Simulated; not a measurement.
# In2Sb4S8Br2, BLYP: a self-consistent calculation at fixed positions

Program: an electronic-structure code (development build), plane waves with its own PAW datasets. The cell is a known structure type with other elements put in, at an estimated volume. It was generated, and needn't be a real material.

## Input

Lengths are in Å, energies in eV and positions fractional. Keys for the starting density, mixing and convergence are left out.

```yaml
crystal:
  lattice:
    - [0.0, 3.893493, 0.0]
    - [10.104403, -1.946747, 0.0]
    - [-4.626311, 1.946747, -10.242339]
  atoms:
    - { symbol: In, position: [0.33726, 0.11451, 0.43999] }
    - { symbol: In, position: [0.66274, 0.88549, 0.56001] }
    - { symbol: Sb, position: [0.04708, 0.31675, 0.22259] }
    - { symbol: Sb, position: [0.95292, 0.68325, 0.77741] }
    - { symbol: Sb, position: [0.29768, 0.68734, 0.09198] }
    - { symbol: Sb, position: [0.70232, 0.31266, 0.90802] }
    - { symbol: S, position: [0.21209, 0.07956, 0.65538] }
    - { symbol: S, position: [0.78791, 0.92044, 0.34462] }
    - { symbol: S, position: [0.67978, 0.50055, 0.14099] }
    - { symbol: S, position: [0.32022, 0.49945, 0.85901] }
    - { symbol: S, position: [0.46155, 0.1378, 0.2147] }
    - { symbol: S, position: [0.53845, 0.8622, 0.7853] }
    - { symbol: S, position: [0.0972, 0.17155, 0.97715] }
    - { symbol: S, position: [0.9028, 0.82845, 0.02285] }
    - { symbol: Br, position: [0.89565, 0.3259, 0.5346] }
    - { symbol: Br, position: [0.10435, 0.6741, 0.4654] }
kpoints:
  mp_grid: { grid: [5, 2, 2], shift: [0.5, 0.5, 0.0] }
magnetization:
  spin_polarized: false
scf:
  occupations: { method: fermi_dirac, width: 0.0378 }
  lower_state_search: "off"
hamiltonian:
  pseudopotentials: { kind: paw }
  xc: blyp
basis:
  ecutwfc: 420
```

## Result

- Free energy: -50081.0298 eV per cell, -3130.0644 eV per atom (its zero depends on the PAW datasets)
- Energy extrapolated to zero smearing: -50081.0298 eV per cell
- Valence electrons: 148
- k-points at the start of the run: 10
- Spin: not polarised

Electrons near each atom are the smooth valence density's integral over a sphere (radii in Å: In 1.40, Sb 1.40, S 1.32, Br 1.40). The spheres may overlap, only waves up to 11 Å⁻¹ are summed, and the values aren't ionic charges.

| Atom | Electrons |
|---|---|
| In 1 | 11.39 |
| In 2 | 11.39 |
| Sb 3 | 12.91 |
| Sb 4 | 12.91 |
| Sb 5 | 12.89 |
| Sb 6 | 12.89 |
| S 7 | 5.30 |
| S 8 | 5.30 |
| S 9 | 5.28 |
| S 10 | 5.28 |
| S 11 | 5.26 |
| S 12 | 5.26 |
| S 13 | 5.26 |
| S 14 | 5.26 |
| Br 15 | 6.10 |
| Br 16 | 6.10 |

Long-wave Fourier components of the smooth valence density, as its integral over the cell times exp(-iG·r), in electrons:

| h k l | d, Å | Re | Im |
|---|---|---|---|
| 0 0 1 | 10.242 | 7.39 | 0.00 |
| 0 1 0 | 9.209 | 1.34 | 0.00 |
| 0 1 -1 | 8.910 | -10.9 | 0.00 |
| 0 1 1 | 5.768 | -39.9 | 0.00 |
| 0 1 -2 | 5.550 | -3.43 | 0.00 |
| 0 0 2 | 5.121 | 6.90 | 0.00 |
| 0 2 -1 | 5.048 | -13.3 | 0.00 |
| 0 2 0 | 4.604 | -27.2 | 0.00 |
| 0 2 -2 | 4.455 | -1.05 | 0.00 |
| 0 1 2 | 3.852 | 21.9 | 0.00 |
| 1 0 0 | 3.804 | 8.41 | 0.00 |
| 1 -1 1 | 3.804 | 8.41 | 0.00 |
| 0 1 -3 | 3.743 | -20.9 | 0.00 |
| 1 -1 0 | 3.689 | -11.5 | 0.00 |

This state isn't known to be the ground state.
